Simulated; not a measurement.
# B12F24, r2SCAN: a self-consistent calculation at fixed positions

Program: an electronic-structure code (development build), plane waves with its own PAW datasets. The cell is a slab in vacuum. It was generated, and needn't be a real material.

## Input

Lengths are in Å, energies in eV and positions fractional. Keys for the starting density, mixing and convergence are left out.

```yaml
crystal:
  lattice:
    - [5.281413, 0.0, 0.0]
    - [0.999847, 7.756515, 0.0]
    - [0.0, 0.0, 27.85409013]
  atoms:
    - { symbol: B, position: [0.57635, 0.970239, 0.34276383] }
    - { symbol: B, position: [0.450269, 0.639155, 0.47087654] }
    - { symbol: B, position: [0.35467, 0.283643, 0.60349747] }
    - { symbol: B, position: [0.833482, 0.464294, 0.33784858] }
    - { symbol: B, position: [0.698085, 0.126764, 0.47707887] }
    - { symbol: B, position: [0.605462, 0.787993, 0.60451806] }
    - { symbol: B, position: [0.327773, 0.898368, 0.32568556] }
    - { symbol: B, position: [0.205718, 0.537019, 0.45865525] }
    - { symbol: B, position: [0.10213, 0.190647, 0.59386663] }
    - { symbol: B, position: [0.10712, 0.370992, 0.32411912] }
    - { symbol: B, position: [0.981367, 0.046643, 0.45157459] }
    - { symbol: B, position: [0.8952, 0.681994, 0.58205495] }
    - { symbol: F, position: [0.684379, 0.980669, 0.38830702] }
    - { symbol: F, position: [0.50908, 0.624297, 0.51750458] }
    - { symbol: F, position: [0.391337, 0.307357, 0.64416226] }
    - { symbol: F, position: [0.763601, 0.632783, 0.33244317] }
    - { symbol: F, position: [0.610338, 0.279102, 0.46092522] }
    - { symbol: F, position: [0.50218, 0.919658, 0.59982217] }
    - { symbol: F, position: [0.150061, 0.513615, 0.41996651] }
    - { symbol: F, position: [0.04208, 0.160569, 0.54979905] }
    - { symbol: F, position: [0.90781, 0.837579, 0.67807886] }
    - { symbol: F, position: [0.219589, 0.238761, 0.33571401] }
    - { symbol: F, position: [0.080722, 0.884984, 0.45979152] }
    - { symbol: F, position: [0.9324, 0.54136, 0.5914887] }
    - { symbol: F, position: [0.754441, 0.031186, 0.30516165] }
    - { symbol: F, position: [0.60476, 0.676379, 0.43527697] }
    - { symbol: F, position: [0.495331, 0.340144, 0.57733422] }
    - { symbol: F, position: [0.674402, 0.373784, 0.36420292] }
    - { symbol: F, position: [0.556567, 0.038232, 0.50017524] }
    - { symbol: F, position: [0.417647, 0.693639, 0.63204123] }
    - { symbol: F, position: [0.189841, 0.822385, 0.36643347] }
    - { symbol: F, position: [0.05896, 0.471036, 0.49036959] }
    - { symbol: F, position: [0.929872, 0.139981, 0.61528173] }
    - { symbol: F, position: [0.141594, 0.137937, 0.43241573] }
    - { symbol: F, position: [0.958076, 0.803087, 0.55939904] }
    - { symbol: F, position: [0.8679, 0.439044, 0.69483835] }
kpoints:
  mp_grid: { grid: [4, 3, 1], shift: [0.5, 0.5, 0.0] }
magnetization:
  spin_polarized: false
scf:
  occupations: { method: fermi_dirac }
  lower_state_search: "off"
hamiltonian:
  pseudopotentials: { kind: paw }
  xc: r2scan
efield:
  axis: 3
  dipole_correction: true
  amplitude: 0.002
basis:
  ecutwfc: 500
```

## Result

- Free energy: -21305.3279 eV per cell, -591.8147 eV per atom (its zero depends on the PAW datasets)
- Energy extrapolated to zero smearing: -21304.9731 eV per cell
- Valence electrons: 204
- k-points at the start of the run: 6
- Spin: not polarised

Electrons near each atom are the smooth valence density's integral over a sphere (radii in Å: B 1.15, F 0.96). The spheres may overlap, only waves up to 11 Å⁻¹ are summed, and the values aren't ionic charges.

| Atom | Electrons |
|---|---|
| B 1 | 3.99 |
| B 2 | 5.08 |
| B 3 | 7.55 |
| B 4 | 4.93 |
| B 5 | 5.74 |
| B 6 | 5.83 |
| B 7 | 3.04 |
| B 8 | 6.65 |
| B 9 | 6.36 |
| B 10 | 4.91 |
| B 11 | 5.40 |
| B 12 | 7.24 |
| F 13 | 6.79 |
| F 14 | 6.85 |
| F 15 | 7.01 |
| F 16 | 6.85 |
| F 17 | 6.89 |
| F 18 | 7.04 |
| F 19 | 7.04 |
| F 20 | 6.93 |
| F 21 | 6.40 |
| F 22 | 6.94 |
| F 23 | 6.88 |
| F 24 | 7.01 |
| F 25 | 6.72 |
| F 26 | 6.85 |
| F 27 | 7.02 |
| F 28 | 6.80 |
| F 29 | 6.91 |
| F 30 | 6.73 |
| F 31 | 6.70 |
| F 32 | 6.88 |
| F 33 | 6.98 |
| F 34 | 6.90 |
| F 35 | 6.94 |
| F 36 | 6.35 |

Long-wave Fourier components of the smooth valence density, as its integral over the cell times exp(-iG·r), in electrons:

| h k l | d, Å | Re | Im |
|---|---|---|---|
| 0 0 1 | 27.854 | -155 | -7.67 |
| 0 0 2 | 13.927 | 49.9 | 5.32 |
| 0 0 3 | 9.285 | 27.7 | 4.54 |
| 0 1 0 | 7.756 | -0.05 | -2.11 |
| 0 1 1 | 7.472 | -1.39 | -6.61 |
| 0 1 -1 | 7.472 | 1.78 | 9.13 |
| 0 0 4 | 6.963 | -37.0 | -9.09 |
| 0 1 2 | 6.776 | -0.17 | 5.03 |
| 0 1 -2 | 6.776 | -0.65 | -4.70 |
| 0 1 3 | 5.953 | 3.62 | 4.10 |
| 0 1 -3 | 5.953 | -2.45 | -4.84 |
| 0 0 5 | 5.571 | 7.13 | -0.57 |
| 1 0 0 | 5.238 | 6.49 | 12.2 |
| 0 1 4 | 5.182 | -5.26 | -7.62 |

This state isn't known to be the ground state.
